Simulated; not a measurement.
# PbNi6Sb8, PBE: a self-consistent calculation at fixed positions

Program: an electronic-structure code (development build), plane waves with its own PAW datasets. The cell is a known structure type with other elements put in, then strained and with its atoms displaced. It was generated, and needn't be a real material.

## Input

Lengths are in Å, energies in eV and positions fractional. Keys for the starting density, mixing and convergence are left out.

```yaml
crystal:
  lattice:
    - [6.808463, 0.001725, -0.001737]
    - [-3.402738, 5.897035, 0.007775]
    - [-0.002629, -3.924432, 6.399148]
  atoms:
    - { symbol: Pb, position: [0.993577, 0.974999, 0.984856] }
    - { symbol: Ni, position: [0.408663, 0.138722, 0.257924] }
    - { symbol: Ni, position: [0.088012, 0.482714, 0.232453] }
    - { symbol: Ni, position: [0.755302, 0.799302, 0.194405] }
    - { symbol: Ni, position: [0.58184, 0.779773, 0.726754] }
    - { symbol: Ni, position: [0.8774, 0.476788, 0.697218] }
    - { symbol: Ni, position: [0.228508, 0.108646, 0.739265] }
    - { symbol: Sb, position: [0.410064, 0.722859, 0.050296] }
    - { symbol: Sb, position: [0.594187, 0.292459, 0.945375] }
    - { symbol: Sb, position: [0.505658, 0.672626, 0.406906] }
    - { symbol: Sb, position: [0.797026, 0.293046, 0.366688] }
    - { symbol: Sb, position: [0.123822, 0.869047, 0.381201] }
    - { symbol: Sb, position: [0.552702, 0.421301, 0.626888] }
    - { symbol: Sb, position: [0.261737, 0.703788, 0.644728] }
    - { symbol: Sb, position: [0.883185, 0.111383, 0.625613] }
kpoints:
  mp_grid: { grid: [3, 4, 3], shift: [0.5, 0.0, 0.5] }
magnetization:
  spin_polarized: false
scf:
  occupations: { method: fermi_dirac }
  lower_state_search: "off"
hamiltonian:
  pseudopotentials: { kind: paw }
  xc: pbe
basis:
  ecutwfc: 420
```

## Result

- Free energy: -98806.3110 eV per cell, -6587.0874 eV per atom (its zero depends on the PAW datasets)
- Energy extrapolated to zero smearing: -98806.2057 eV per cell
- Valence electrons: 242
- k-points at the start of the run: 19
- Spin: not polarised

Electrons near each atom are the smooth valence density's integral over a sphere (radii in Å: Pb 1.40, Ni 1.38, Sb 1.40). The spheres may overlap, only waves up to 11 Å⁻¹ are summed, and the values aren't ionic charges.

| Atom | Electrons |
|---|---|
| Pb 1 | 12.21 |
| Ni 2 | 18.16 |
| Ni 3 | 18.23 |
| Ni 4 | 18.18 |
| Ni 5 | 19.26 |
| Ni 6 | 18.91 |
| Ni 7 | 18.25 |
| Sb 8 | 13.31 |
| Sb 9 | 13.23 |
| Sb 10 | 13.91 |
| Sb 11 | 13.81 |
| Sb 12 | 13.59 |
| Sb 13 | 14.08 |
| Sb 14 | 14.00 |
| Sb 15 | 13.53 |

Long-wave Fourier components of the smooth valence density, as its integral over the cell times exp(-iG·r), in electrons:

| h k l | d, Å | Re | Im |
|---|---|---|---|
| 0 0 1 | 6.404 | -21.1 | 4.57 |
| 1 0 0 | 5.639 | -12.6 | 6.50 |
| 1 -1 0 | 5.638 | -0.93 | -2.39 |
| 0 1 -1 | 5.635 | 4.85 | 3.66 |
| 0 1 0 | 5.031 | -1.21 | 12.5 |
| 1 0 -1 | 5.024 | 0.66 | 3.90 |
| 1 -1 1 | 5.021 | 15.3 | 8.46 |
| 1 -1 -1 | 3.727 | 8.85 | -9.48 |
| 1 0 1 | 3.725 | -8.27 | -5.12 |
| 0 1 -2 | 3.720 | -11.6 | -9.03 |
| 1 1 -1 | 3.406 | -48.1 | -5.00 |
| 2 -1 0 | 3.404 | -33.0 | 6.10 |
| 1 -2 1 | 3.404 | -45.2 | 7.34 |
| 0 1 1 | 3.223 | 16.1 | 0.24 |

This state isn't known to be the ground state.
